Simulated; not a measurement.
# La4H8, a composed functional: a self-consistent calculation at fixed positions

Program: an electronic-structure code (development build), plane waves with its own PAW datasets. The cell is a known structure type with other elements put in, at an estimated volume. It was generated, and needn't be a real material.

## Input

Lengths are in Å, energies in eV and positions fractional. Keys for the starting density, mixing and convergence are left out.

```yaml
crystal:
  lattice:
    - [6.179287, 0.0, 0.0]
    - [0.0, 3.759669, 0.0]
    - [0.0, 0.0, 7.127128]
  atoms:
    - { symbol: La, position: [0.26, 0.25, 0.3873] }
    - { symbol: La, position: [0.24, 0.75, 0.8873] }
    - { symbol: La, position: [0.76, 0.25, 0.1127] }
    - { symbol: La, position: [0.74, 0.75, 0.6127] }
    - { symbol: H, position: [0.0284, 0.25, 0.6785] }
    - { symbol: H, position: [0.4716, 0.75, 0.1785] }
    - { symbol: H, position: [0.5284, 0.25, 0.8215] }
    - { symbol: H, position: [0.9716, 0.75, 0.3215] }
    - { symbol: H, position: [0.1444, 0.25, 0.0721] }
    - { symbol: H, position: [0.3556, 0.75, 0.5721] }
    - { symbol: H, position: [0.6444, 0.25, 0.4279] }
    - { symbol: H, position: [0.8556, 0.75, 0.9279] }
kpoints:
  mp_grid: { grid: [3, 5, 3], shift: [0.0, 0.5, 0.5] }
magnetization:
  spin_polarized: false
scf:
  occupations: { method: fermi_dirac }
  lower_state_search: "off"
hamiltonian:
  pseudopotentials: { kind: paw }
  xc: { exchange: { pbe: 0.88, rpbe: 0.12 }, correlation: lda }
basis:
  ecutwfc: 420
```

## Result

- Free energy: -25402.1139 eV per cell, -2116.8428 eV per atom (its zero depends on the PAW datasets)
- Energy extrapolated to zero smearing: -25401.9817 eV per cell
- Valence electrons: 52
- k-points at the start of the run: 12
- Spin: not polarised

Electrons near each atom are the smooth valence density's integral over a sphere (radii in Å: La 1.40, H 0.66). The spheres may overlap, only waves up to 11 Å⁻¹ are summed, and the values aren't ionic charges.

| Atom | Electrons |
|---|---|
| La 1 | 8.27 |
| La 2 | 8.27 |
| La 3 | 8.27 |
| La 4 | 8.27 |
| H 5 | 0.66 |
| H 6 | 0.66 |
| H 7 | 0.66 |
| H 8 | 0.66 |
| H 9 | 0.73 |
| H 10 | 0.73 |
| H 11 | 0.73 |
| H 12 | 0.73 |

Long-wave Fourier components of the smooth valence density, as the integral over the cell of the density times exp(-iG·r), in electrons:

| h k l | d, Å | Re | Im |
|---|---|---|---|
| 1 0 1 | 4.669 | 1.77 | 0.00 |
| 1 0 -1 | 4.669 | 1.77 | 0.00 |
| 0 0 2 | 3.564 | 3.36 | 0.00 |
| 0 1 1 | 3.325 | -10.9 | 0.00 |
| 0 1 -1 | 3.325 | 10.9 | 0.00 |
| 2 0 0 | 3.090 | -14.5 | 0.00 |
| 1 0 2 | 3.087 | 14.2 | 0.00 |
| 1 0 -2 | 3.087 | -14.2 | 0.00 |
| 1 1 1 | 2.928 | 9.72 | 0.00 |
| 1 1 -1 | 2.928 | 9.72 | 0.00 |
| 1 -1 1 | 2.928 | -9.72 | 0.00 |
| 1 -1 -1 | 2.928 | -9.72 | 0.00 |
| 2 0 1 | 2.835 | 0.86 | 0.00 |
| 2 0 -1 | 2.835 | -0.86 | 0.00 |

This state isn't known to be the ground state.
